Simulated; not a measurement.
# Cu2CaS2, PBE0: a self-consistent calculation at fixed positions

Program: an electronic-structure code (development build), plane waves with its own PAW datasets. The cell is strained, with displaced atoms. It was generated, and needn't be a real material.

## Input

Lengths are in Å, energies in eV and positions fractional. Keys for the starting density, mixing and convergence are left out.

```yaml
crystal:
  lattice:
    - [2.04234, 3.418813, -0.042891]
    - [-1.895619, 3.334103, -0.015575]
    - [-0.045224, -0.055885, 6.568481]
  atoms:
    - { symbol: Cu, position: [0.386101, 0.334167, 0.368602], spin: 1.0 }
    - { symbol: Cu, position: [0.65617, 0.66789, 0.632533], spin: 1.0 }
    - { symbol: Ca, position: [0.007518, 0.953448, 0.977579] }
    - { symbol: S, position: [0.322159, 0.346397, 0.726756] }
    - { symbol: S, position: [0.674368, 0.651781, 0.266032] }
kpoints:
  mp_grid: { grid: [3, 3, 2], shift: [0, 0, 0] }
magnetization:
  spin_polarized: true
scf:
  occupations: { method: fermi_dirac }
hamiltonian:
  pseudopotentials: { kind: paw }
  xc: pbe0
basis:
  ecutwfc: 420
```

## Result

The hybrid ran on the mesh above. Its free energy and density were then corrected to a 5×5×3 mesh, by adding the change that a PBE run showed between the two meshes.

- Free energy: -16877.1573 eV per cell, -3375.4315 eV per atom (its zero depends on the PAW datasets)
- Valence electrons: 60
- k-points at the start of the run: 10
- Spin: collinear, with every site's spin moment under 0.01 μB

Electrons near each atom are the smooth valence density's integral over a sphere (radii in Å: Cu 1.40, Ca 1.40, S 1.32). The spheres may overlap, only waves up to 11 Å⁻¹ are summed, and the values aren't ionic charges.

| Atom | Electrons |
|---|---|
| Cu 1 | 18.81 |
| Cu 2 | 18.77 |
| Ca 3 | 8.47 |
| S 4 | 5.57 |
| S 5 | 5.54 |

Long-wave Fourier components of the smooth valence density, as its integral over the cell times exp(-iG·r), in electrons:

| h k l | d, Å | Re | Im |
|---|---|---|---|
| 0 0 1 | 6.567 | -16.9 | 1.21 |
| 1 0 0 | 3.465 | -17.0 | 2.38 |
| 1 1 0 | 3.374 | -6.78 | 2.81 |
| 0 1 0 | 3.337 | -13.0 | 1.85 |
| 0 0 2 | 3.284 | -2.90 | 1.45 |
| 1 0 -1 | 3.090 | 30.3 | -4.85 |
| 1 0 1 | 3.039 | 7.60 | 1.12 |
| 1 1 -1 | 3.022 | -3.47 | 2.49 |
| 1 1 1 | 2.981 | 27.2 | -1.88 |
| 0 1 1 | 2.979 | 0.79 | 2.55 |
| 0 1 -1 | 2.972 | 30.0 | 0.84 |
| 1 0 -2 | 2.408 | -11.5 | 0.73 |
| 1 1 -2 | 2.373 | 30.2 | -3.54 |
| 1 0 2 | 2.360 | 25.6 | -1.81 |

This state isn't known to be the ground state.
